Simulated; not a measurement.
# As4Se6W2S4, r2SCAN: a self-consistent calculation at fixed positions

Program: an electronic-structure code (development build), plane waves with its own PAW datasets. The cell is a stack of two films. It was generated, and needn't be a real material.

## Input

Lengths are in Å, energies in eV and positions fractional. Keys for the starting density, mixing and convergence are left out.

```yaml
crystal:
  lattice:
    - [3.500454, 0.000199, 0.000106]
    - [0.000625, 11.000426, 0.000431]
    - [0.000297, 0.000383, 9.775777]
  atoms:
    - { symbol: As, position: [0.555837, 0.813685, 0.367675] }
    - { symbol: As, position: [0.092895, 0.502624, 0.485028] }
    - { symbol: As, position: [0.020144, 0.101746, 0.251174] }
    - { symbol: As, position: [0.518604, 0.173242, 0.605787] }
    - { symbol: Se, position: [0.479814, 0.952921, 0.140554] }
    - { symbol: Se, position: [0.549962, 0.401061, 0.03989] }
    - { symbol: Se, position: [0.00105, 0.976312, 0.467647] }
    - { symbol: Se, position: [0.540611, 0.3161, 0.372834] }
    - { symbol: Se, position: [0.597279, 0.671159, 0.570284] }
    - { symbol: Se, position: [0.06957, 0.633444, 0.243651] }
    - { symbol: W, position: [0.505246, 0.716894, 0.790561] }
    - { symbol: W, position: [0.974832, 0.216858, 0.915016] }
    - { symbol: S, position: [0.46189, 0.327464, 0.794525] }
    - { symbol: S, position: [0.97337, 0.829928, 0.882395] }
    - { symbol: S, position: [0.453487, 0.079701, 0.795339] }
    - { symbol: S, position: [0.966929, 0.586789, 0.892702] }
kpoints:
  mp_grid: { grid: [5, 2, 2], shift: [0.0, 0.5, 0.5] }
magnetization:
  spin_polarized: false
scf:
  occupations: { method: fermi_dirac, width: 0.0346 }
  lower_state_search: "off"
hamiltonian:
  pseudopotentials: { kind: paw }
  xc: r2scan
basis:
  ecutwfc: 500
```

## Result

- Free energy: -76739.6727 eV per cell, -4796.2295 eV per atom (its zero depends on the PAW datasets)
- Energy extrapolated to zero smearing: -76739.6535 eV per cell
- Valence electrons: 208
- k-points at the start of the run: 10
- Spin: not polarised

Electrons near each atom are the smooth valence density's integral over a sphere (radii in Å: As 1.40, Se 1.40, W 1.40, S 1.32). The spheres may overlap, only waves up to 11 Å⁻¹ are summed, and the values aren't ionic charges.

| Atom | Electrons |
|---|---|
| As 1 | 13.81 |
| As 2 | 13.64 |
| As 3 | 13.75 |
| As 4 | 14.02 |
| Se 5 | 14.88 |
| Se 6 | 14.77 |
| Se 7 | 14.95 |
| Se 8 | 14.79 |
| Se 9 | 15.39 |
| Se 10 | 14.72 |
| W 11 | 12.70 |
| W 12 | 12.16 |
| S 13 | 5.44 |
| S 14 | 5.49 |
| S 15 | 5.50 |
| S 16 | 5.32 |

Long-wave Fourier components of the smooth valence density, as its integral over the cell times exp(-iG·r), in electrons:

| h k l | d, Å | Re | Im |
|---|---|---|---|
| 0 1 0 | 11.000 | 3.19 | 1.04 |
| 0 0 1 | 9.776 | -23.5 | -18.8 |
| 0 1 1 | 7.308 | 1.15 | -22.1 |
| 0 1 -1 | 7.307 | -3.99 | -2.83 |
| 0 2 0 | 5.500 | -9.80 | -13.6 |
| 0 0 2 | 4.888 | 7.70 | 18.2 |
| 0 2 1 | 4.794 | 15.5 | -11.3 |
| 0 2 -1 | 4.793 | -15.8 | 38.2 |
| 0 1 2 | 4.467 | -14.1 | -16.3 |
| 0 1 -2 | 4.467 | -15.4 | -7.40 |
| 0 3 0 | 3.667 | 19.8 | 0.77 |
| 0 2 2 | 3.654 | 0.91 | 5.03 |
| 0 2 -2 | 3.654 | 38.4 | 46.6 |
| 1 0 0 | 3.501 | -22.8 | 5.73 |

This state isn't known to be the ground state.
